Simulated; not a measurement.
# Au2Lu2, r2SCAN: a self-consistent calculation at fixed positions

Program: an electronic-structure code (development build), plane waves with its own PAW datasets. The cell is strained, with displaced atoms. It was generated, and needn't be a real material.

## Input

Lengths are in Å, energies in eV and positions fractional. Keys for the starting density, mixing and convergence are left out.

```yaml
crystal:
  lattice:
    - [3.545354, -0.005471, -3.552891]
    - [-0.006031, 3.585258, -0.00056]
    - [3.557373, -0.006591, 3.564911]
  atoms:
    - { symbol: Au, position: [0.082828, 0.047945, 0.999627] }
    - { symbol: Au, position: [0.483698, 0.972435, 0.514691] }
    - { symbol: Lu, position: [0.940996, 0.5202, 0.497259] }
    - { symbol: Lu, position: [0.481658, 0.520428, 0.971457] }
kpoints:
  mp_grid: { grid: [4, 5, 4], shift: [0.0, 0.0, 0.0] }
magnetization:
  spin_polarized: false
scf:
  occupations: { method: fermi_dirac, width: 0.0471 }
  lower_state_search: "off"
hamiltonian:
  pseudopotentials: { kind: paw }
  xc: r2scan
basis:
  ecutwfc: 500
```

## Result

- Free energy: -55817.5332 eV per cell, -13954.3833 eV per atom (its zero depends on the PAW datasets)
- Energy extrapolated to zero smearing: -55817.5250 eV per cell
- Valence electrons: 88
- k-points at the start of the run: 42
- Spin: not polarised

Electrons near each atom are the smooth valence density's integral over a sphere (radii in Å: Au 1.40, Lu 1.40). The spheres may overlap, only waves up to 11 Å⁻¹ are summed, and the values aren't ionic charges.

| Atom | Electrons |
|---|---|
| Au 1 | 17.99 |
| Au 2 | 17.96 |
| Lu 3 | 22.78 |
| Lu 4 | 22.93 |

Long-wave Fourier components of the smooth valence density, as its integral over the cell times exp(-iG·r), in electrons:

| h k l | d, Å | Re | Im |
|---|---|---|---|
| 0 0 1 | 5.036 | -0.26 | 4.96 |
| 1 0 0 | 5.019 | -3.35 | -4.26 |
| 0 1 0 | 3.585 | -11.2 | 3.12 |
| 1 0 -1 | 3.559 | -11.5 | -9.45 |
| 1 0 1 | 3.551 | -10.2 | -19.1 |
| 0 1 -1 | 2.924 | 0.48 | -3.78 |
| 1 -1 0 | 2.920 | 1.32 | -5.54 |
| 0 1 1 | 2.917 | -0.57 | -7.03 |
| 1 1 0 | 2.914 | -2.73 | -15.7 |
| 1 -1 1 | 2.527 | 46.5 | 10.1 |
| 1 1 -1 | 2.526 | 45.7 | -3.16 |
| 1 -1 -1 | 2.525 | 48.2 | 6.10 |
| 1 1 1 | 2.519 | 46.1 | 1.11 |
| 0 0 2 | 2.518 | 49.0 | 4.15 |

This state isn't known to be the ground state.
